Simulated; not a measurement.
# GdErAl4Si4, r2SCAN: a self-consistent calculation at fixed positions

Program: an electronic-structure code (development build), plane waves with its own PAW datasets. The cell is a crystal's, with a point defect. It was generated, and needn't be a real material.

## Input

Lengths are in Å, energies in eV and positions fractional. Keys for the starting density, mixing and convergence are left out.

```yaml
crystal:
  lattice:
    - [6.197792, 3.537911, 0.021412]
    - [-2.111903, 3.617538, 0.064577]
    - [-0.034226, 0.098491, 6.572137]
  atoms:
    - { symbol: Gd, position: [0.991464, 0.02992, 0.984513] }
    - { symbol: Er, position: [0.499405, 0.497782, 0.995493] }
    - { symbol: Al, position: [0.158451, 0.516055, 0.654024] }
    - { symbol: Al, position: [0.683936, 0.008797, 0.62876] }
    - { symbol: Al, position: [0.318451, 0.997288, 0.362113] }
    - { symbol: Al, position: [0.835156, 0.504899, 0.352591] }
    - { symbol: Si, position: [0.164839, 0.519163, 0.261526] }
    - { symbol: Si, position: [0.670099, 0.983336, 0.25402] }
    - { symbol: Si, position: [0.3383, 0.006549, 0.754282] }
    - { symbol: Si, position: [0.846068, 0.503973, 0.737832] }
kpoints:
  mp_grid: { grid: [3, 4, 3], shift: [0.0, 0.5, 0.5] }
magnetization:
  spin_polarized: false
scf:
  occupations: { method: cold, width: 0.0906 }
  lower_state_search: standard
hamiltonian:
  pseudopotentials: { kind: paw }
  xc: r2scan
basis:
  ecutwfc: 500
```

## Result

- Free energy: -26156.3076 eV per cell, -2615.6308 eV per atom (its zero depends on the PAW datasets)
- Energy extrapolated to zero smearing: -26156.3120 eV per cell
- Valence electrons: 68
- k-points at the start of the run: 18
- Spin: not polarised

Electrons near each atom are the smooth valence density's integral over a sphere (radii in Å: Gd 1.40, Er 1.40, Al 1.40, Si 1.40). The spheres may overlap, only waves up to 11 Å⁻¹ are summed, and the values aren't ionic charges.

| Atom | Electrons |
|---|---|
| Gd 1 | 15.97 |
| Er 2 | 20.02 |
| Al 3 | 2.28 |
| Al 4 | 2.19 |
| Al 5 | 2.16 |
| Al 6 | 2.26 |
| Si 7 | 3.59 |
| Si 8 | 3.57 |
| Si 9 | 3.52 |
| Si 10 | 3.71 |

Long-wave Fourier components of the smooth valence density, as its integral over the cell times exp(-iG·r), in electrons:

| h k l | d, Å | Re | Im |
|---|---|---|---|
| 1 0 0 | 7.136 | -3.30 | 0.81 |
| 0 0 1 | 6.570 | 29.6 | 2.07 |
| 1 0 1 | 4.848 | -4.35 | 1.46 |
| 1 0 -1 | 4.818 | -4.55 | -0.57 |
| 0 1 0 | 4.187 | -4.29 | -2.14 |
| 1 -1 0 | 3.627 | 22.5 | 2.69 |
| 1 1 0 | 3.596 | 22.8 | -1.10 |
| 0 1 1 | 3.582 | -3.50 | -1.93 |
| 2 0 0 | 3.568 | 22.9 | 1.61 |
| 0 1 -1 | 3.482 | -4.81 | -3.14 |
| 0 0 2 | 3.285 | 20.2 | 3.26 |
| 1 -1 -1 | 3.208 | 24.1 | 1.15 |
| 1 1 1 | 3.195 | 29.8 | 0.00 |
| 1 -1 1 | 3.144 | 28.9 | 3.75 |

This state isn't known to be the ground state.
